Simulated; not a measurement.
# C8H8, r2SCAN: a self-consistent calculation at fixed positions

Program: an electronic-structure code (development build), plane waves with its own PAW datasets. The cell is a crystal's, with a point defect. It was generated, and needn't be a real material. It carries a charge of -1 e.

## Input

Lengths are in Å, energies in eV and positions fractional. Keys for the starting density, mixing and convergence are left out.

```yaml
crystal:
  lattice:
    - [6.333846, -0.049886, 0.075694]
    - [-0.049886, 6.23688, -0.091732]
    - [0.075694, -0.091732, 6.112882]
  atoms:
    - { symbol: C, position: [0.05317, 0.048004, 0.042448] }
    - { symbol: C, position: [0.445978, 0.945663, 0.557013] }
    - { symbol: C, position: [0.556438, 0.447018, 0.940641] }
    - { symbol: C, position: [0.942849, 0.553399, 0.45113] }
    - { symbol: C, position: [0.946956, 0.945827, 0.948846] }
    - { symbol: C, position: [0.558018, 0.04797, 0.44403] }
    - { symbol: H, position: [0.44931, 0.55773, 0.045614] }
    - { symbol: C, position: [0.05959, 0.447206, 0.545937] }
    - { symbol: H, position: [0.136492, 0.153234, 0.139107] }
    - { symbol: H, position: [0.352323, 0.84686, 0.662363] }
    - { symbol: H, position: [0.644812, 0.338304, 0.853807] }
    - { symbol: H, position: [0.853024, 0.650791, 0.346144] }
    - { symbol: C, position: [0.846651, 0.848222, 0.847343] }
    - { symbol: H, position: [0.663501, 0.151209, 0.35215] }
    - { symbol: H, position: [0.347312, 0.644579, 0.153553] }
    - { symbol: H, position: [0.152634, 0.357411, 0.661848] }
kpoints:
  mp_grid: { grid: [3, 3, 3], shift: [0.0, 0.0, 0.0] }
magnetization:
  spin_polarized: false
scf:
  occupations: { method: fermi_dirac }
  lower_state_search: "off"
hamiltonian:
  pseudopotentials: { kind: paw }
  xc: r2scan
total_charge: -1
basis:
  ecutwfc: 500
```

## Result

- Free energy: -2116.1583 eV per cell, -132.2599 eV per atom (its zero depends on the PAW datasets)
- Energy extrapolated to zero smearing: -2116.0102 eV per cell
- Valence electrons: 41
- k-points at the start of the run: 14
- Spin: not polarised

Electrons near each atom are the smooth valence density's integral over a sphere (radii in Å: C 1.06, H 0.66). The spheres may overlap, only waves up to 11 Å⁻¹ are summed, and the values aren't ionic charges.

| Atom | Electrons |
|---|---|
| C 1 | 4.85 |
| C 2 | 4.60 |
| C 3 | 3.79 |
| C 4 | 4.58 |
| C 5 | 5.86 |
| C 6 | 4.61 |
| H 7 | 0.83 |
| C 8 | 4.58 |
| H 9 | 0.93 |
| H 10 | 0.86 |
| H 11 | 0.95 |
| H 12 | 0.84 |
| C 13 | 4.51 |
| H 14 | 0.84 |
| H 15 | 0.63 |
| H 16 | 0.81 |

Long-wave Fourier components of the smooth valence density, as the integral over the cell of the density times exp(-iG·r), in electrons:

| h k l | d, Å | Re | Im |
|---|---|---|---|
| 1 0 0 | 6.332 | 3.92 | 3.28 |
| 0 1 0 | 6.234 | 3.88 | 1.92 |
| 0 0 1 | 6.110 | -0.75 | 3.47 |
| 1 -1 0 | 4.477 | 0.55 | -1.02 |
| 1 0 1 | 4.450 | 1.32 | 2.01 |
| 0 1 -1 | 4.429 | 4.73 | -0.18 |
| 1 1 0 | 4.409 | -2.94 | 2.38 |
| 1 0 -1 | 4.345 | 4.39 | 1.46 |
| 0 1 1 | 4.301 | 1.27 | 1.04 |
| 1 -1 1 | 3.679 | 19.6 | 1.38 |
| 1 1 -1 | 3.582 | 19.1 | 0.96 |
| 1 1 1 | 3.568 | 15.8 | 0.82 |
| 1 -1 -1 | 3.547 | 19.1 | -4.16 |
| 2 0 0 | 3.166 | 11.6 | 0.52 |

This state isn't known to be the ground state.
